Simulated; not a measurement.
# Ca3Li3Pb3, PBE: a self-consistent calculation at fixed positions

Program: an electronic-structure code (development build), plane waves with its own PAW datasets. The cell is strained, with displaced atoms. It was generated, and needn't be a real material.

## Input

Lengths are in Å, energies in eV and positions fractional. Keys for the starting density, mixing and convergence are left out.

```yaml
crystal:
  lattice:
    - [2.42467, 4.199561, -0.001189]
    - [-2.426199, 4.200444, -0.002239]
    - [0.002338, -0.00441, 10.82414]
  atoms:
    - { symbol: Ca, position: [0.003213, 0.983599, 0.340746] }
    - { symbol: Ca, position: [0.904497, 0.043027, 0.675944] }
    - { symbol: Ca, position: [0.065856, 0.947588, 0.013092] }
    - { symbol: Li, position: [0.680887, 0.650678, 0.206794] }
    - { symbol: Li, position: [0.683968, 0.639398, 0.8017] }
    - { symbol: Li, position: [0.338533, 0.341677, 0.488421] }
    - { symbol: Pb, position: [0.271351, 0.352962, 0.16131] }
    - { symbol: Pb, position: [0.343551, 0.35818, 0.827978] }
    - { symbol: Pb, position: [0.704792, 0.616453, 0.486597] }
kpoints:
  mp_grid: { grid: [4, 4, 2], shift: [0.0, 0.0, 0.0] }
magnetization:
  spin_polarized: false
scf:
  occupations: { method: fermi_dirac }
  lower_state_search: "off"
hamiltonian:
  pseudopotentials: { kind: paw }
  xc: pbe
basis:
  ecutwfc: 420
```

## Result

- Free energy: -41786.9413 eV per cell, -4642.9935 eV per atom (its zero depends on the PAW datasets)
- Energy extrapolated to zero smearing: -41786.8853 eV per cell
- Valence electrons: 81
- k-points at the start of the run: 20
- Spin: not polarised

Electrons near each atom are the smooth valence density's integral over a sphere (radii in Å: Ca 1.40, Li 1.40, Pb 1.40). The spheres may overlap, only waves up to 11 Å⁻¹ are summed, and the values aren't ionic charges.

| Atom | Electrons |
|---|---|
| Ca 1 | 8.49 |
| Ca 2 | 8.49 |
| Ca 3 | 8.45 |
| Li 4 | 2.81 |
| Li 5 | 2.78 |
| Li 6 | 2.76 |
| Pb 7 | 12.19 |
| Pb 8 | 12.19 |
| Pb 9 | 12.21 |

Long-wave Fourier components of the smooth valence density, as its integral over the cell times exp(-iG·r), in electrons:

| h k l | d, Å | Re | Im |
|---|---|---|---|
| 0 0 1 | 10.824 | -1.07 | -1.21 |
| 0 0 2 | 5.412 | -2.01 | 1.28 |
| 0 1 0 | 4.201 | -3.14 | -6.26 |
| 1 0 0 | 4.200 | 6.70 | -5.39 |
| 1 1 0 | 4.200 | 3.34 | 7.88 |
| 0 1 -1 | 3.918 | -1.61 | -8.25 |
| 1 1 -1 | 3.917 | 4.16 | 8.26 |
| 1 0 -1 | 3.916 | 4.29 | -14.8 |
| 0 1 1 | 3.916 | 4.43 | -8.63 |
| 1 0 1 | 3.916 | -3.99 | -23.7 |
| 1 1 1 | 3.914 | -4.72 | 14.7 |
| 0 0 3 | 3.608 | -13.0 | -7.83 |
| 0 1 -2 | 3.320 | 2.46 | 11.7 |
| 1 1 -2 | 3.319 | 0.27 | -14.0 |

This state isn't known to be the ground state.
